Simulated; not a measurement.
# YTaBa2O6, a composed functional: a self-consistent calculation at fixed positions

Program: an electronic-structure code (development build), plane waves with its own PAW datasets. The cell is disordered. It was generated, and needn't be a real material.

## Input

Lengths are in Å, energies in eV and positions fractional. Keys for the starting density, mixing and convergence are left out.

```yaml
crystal:
  lattice:
    - [5.108156, 0.384323, 0.10486]
    - [-0.269233, 5.620373, 1.230923]
    - [1.125992, -0.765857, 5.635356]
  atoms:
    - { symbol: "Y", position: [0.486818, 0.60734, 0.064847] }
    - { symbol: Ta, position: [0.986304, 0.32065, 0.07895] }
    - { symbol: Ba, position: [0.395166, 0.081895, 0.368558] }
    - { symbol: Ba, position: [0.031475, 0.581719, 0.566532] }
    - { symbol: O, position: [0.325679, 0.067526, 0.920396] }
    - { symbol: O, position: [0.321806, 0.834963, 0.760475] }
    - { symbol: O, position: [0.616229, 0.202226, 0.934588] }
    - { symbol: O, position: [0.408612, 0.321141, 0.757432] }
    - { symbol: O, position: [0.596929, 0.4454, 0.478236] }
    - { symbol: O, position: [0.841291, 0.024594, 0.511253] }
kpoints:
  mp_grid: { grid: [4, 3, 3], shift: [0.0, 0.0, 0.5] }
magnetization:
  spin_polarized: false
scf:
  occupations: { method: fermi_dirac, width: 0.0902 }
  lower_state_search: "off"
hamiltonian:
  pseudopotentials: { kind: paw }
  xc: { exchange: slater, correlation: lda }
basis:
  ecutwfc: 420
```

## Result

- Free energy: -28306.7106 eV per cell, -2830.6711 eV per atom (its zero depends on the PAW datasets)
- Energy extrapolated to zero smearing: -28306.6154 eV per cell
- Valence electrons: 80
- k-points at the start of the run: 19
- Spin: not polarised

Electrons near each atom are the smooth valence density's integral over a sphere (radii in Å: Y 1.40, Ta 1.40, Ba 1.40, O 0.95). The spheres may overlap, only waves up to 11 Å⁻¹ are summed, and the values aren't ionic charges.

| Atom | Electrons |
|---|---|
| Y 1 | 8.92 |
| Ta 2 | 10.95 |
| Ba 3 | 7.54 |
| Ba 4 | 7.48 |
| O 5 | 5.51 |
| O 6 | 5.50 |
| O 7 | 5.50 |
| O 8 | 5.48 |
| O 9 | 5.48 |
| O 10 | 5.41 |

Long-wave Fourier components of the smooth valence density, as the integral over the cell of the density times exp(-iG·r), in electrons:

| h k l | d, Å | Re | Im |
|---|---|---|---|
| 0 1 0 | 5.745 | -3.78 | -14.6 |
| 0 0 1 | 5.664 | 4.83 | 4.86 |
| 1 0 0 | 5.016 | -11.5 | -6.18 |
| 1 0 1 | 4.200 | 1.13 | -9.55 |
| 0 1 1 | 4.171 | -4.70 | -4.30 |
| 0 1 -1 | 3.909 | 0.01 | -9.94 |
| 1 1 0 | 3.811 | 2.68 | -4.00 |
| 1 -1 0 | 3.747 | -6.19 | -4.30 |
| 1 1 1 | 3.496 | -8.39 | -10.6 |
| 1 0 -1 | 3.427 | -10.5 | -0.67 |
| 1 -1 1 | 3.294 | 3.69 | 2.68 |
| 1 -1 -1 | 2.979 | -10.5 | 7.71 |
| 1 1 -1 | 2.908 | 4.45 | -11.8 |
| 0 2 0 | 2.873 | 2.83 | -2.68 |

This state isn't known to be the ground state.
